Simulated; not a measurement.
# PaNa3F8, PBE: a self-consistent calculation at fixed positions

Program: an electronic-structure code (development build), plane waves with its own PAW datasets. The cell is strained, with displaced atoms. It was generated, and needn't be a real material.

## Input

Lengths are in Å, energies in eV and positions fractional. Keys for the starting density, mixing and convergence are left out.

```yaml
crystal:
  lattice:
    - [-0.013448, 5.405916, 0.052573]
    - [5.531623, -0.013448, 0.004962]
    - [2.754141, 2.64383, -5.26696]
  atoms:
    - { symbol: Pa, position: [0.000238, 0.00279, 0.992099] }
    - { symbol: Na, position: [0.244826, 0.747186, 0.506175] }
    - { symbol: Na, position: [0.734892, 0.228742, 0.501325] }
    - { symbol: Na, position: [0.495476, 0.505299, 0.011874] }
    - { symbol: F, position: [0.344121, 0.359805, 0.769628] }
    - { symbol: F, position: [0.351412, 0.894399, 0.765193] }
    - { symbol: F, position: [0.872922, 0.879157, 0.784484] }
    - { symbol: F, position: [0.872796, 0.347413, 0.784396] }
    - { symbol: F, position: [0.638613, 0.105562, 0.242433] }
    - { symbol: F, position: [0.665981, 0.644562, 0.230383] }
    - { symbol: F, position: [0.10199, 0.649973, 0.245265] }
    - { symbol: F, position: [0.126204, 0.132617, 0.215967] }
kpoints:
  mp_grid: { grid: [4, 4, 4], shift: [0.0, 0.5, 0.0] }
magnetization:
  spin_polarized: false
scf:
  occupations: { method: fermi_dirac }
  lower_state_search: "off"
hamiltonian:
  pseudopotentials: { kind: paw }
  xc: pbe
basis:
  ecutwfc: 420
```

## Result

- Free energy: -24591.4145 eV per cell, -2049.2845 eV per atom (its zero depends on the PAW datasets)
- Energy extrapolated to zero smearing: -24591.4145 eV per cell
- Valence electrons: 96
- k-points at the start of the run: 32
- Spin: not polarised

Electrons near each atom are the smooth valence density's integral over a sphere (radii in Å: Pa 1.40, Na 1.40, F 0.96). The spheres may overlap, only waves up to 11 Å⁻¹ are summed, and the values aren't ionic charges.

| Atom | Electrons |
|---|---|
| Pa 1 | 10.00 |
| Na 2 | 8.33 |
| Na 3 | 8.36 |
| Na 4 | 8.34 |
| F 5 | 6.74 |
| F 6 | 6.76 |
| F 7 | 6.78 |
| F 8 | 6.75 |
| F 9 | 6.74 |
| F 10 | 6.75 |
| F 11 | 6.74 |
| F 12 | 6.74 |

Long-wave Fourier components of the smooth valence density, as its integral over the cell times exp(-iG·r), in electrons:

| h k l | d, Å | Re | Im |
|---|---|---|---|
| 0 0 1 | 5.295 | 7.84 | -0.05 |
| 0 1 0 | 4.907 | 5.04 | -0.14 |
| 0 1 1 | 4.899 | 3.69 | 0.50 |
| 1 0 0 | 4.853 | 3.84 | 0.48 |
| 1 0 1 | 4.777 | 6.40 | 0.58 |
| 1 -1 0 | 3.876 | -0.07 | -0.22 |
| 1 1 1 | 3.856 | -0.03 | -1.05 |
| 1 -1 -1 | 3.147 | 28.3 | 0.95 |
| 1 1 0 | 3.140 | 22.4 | 2.03 |
| 1 -1 1 | 3.108 | 25.8 | -0.03 |
| 1 1 2 | 3.095 | 24.8 | 0.53 |
| 1 0 -1 | 2.982 | -3.46 | 0.35 |
| 0 1 -1 | 2.978 | -4.94 | -1.64 |
| 0 1 2 | 2.973 | -3.57 | 0.93 |

This state isn't known to be the ground state.
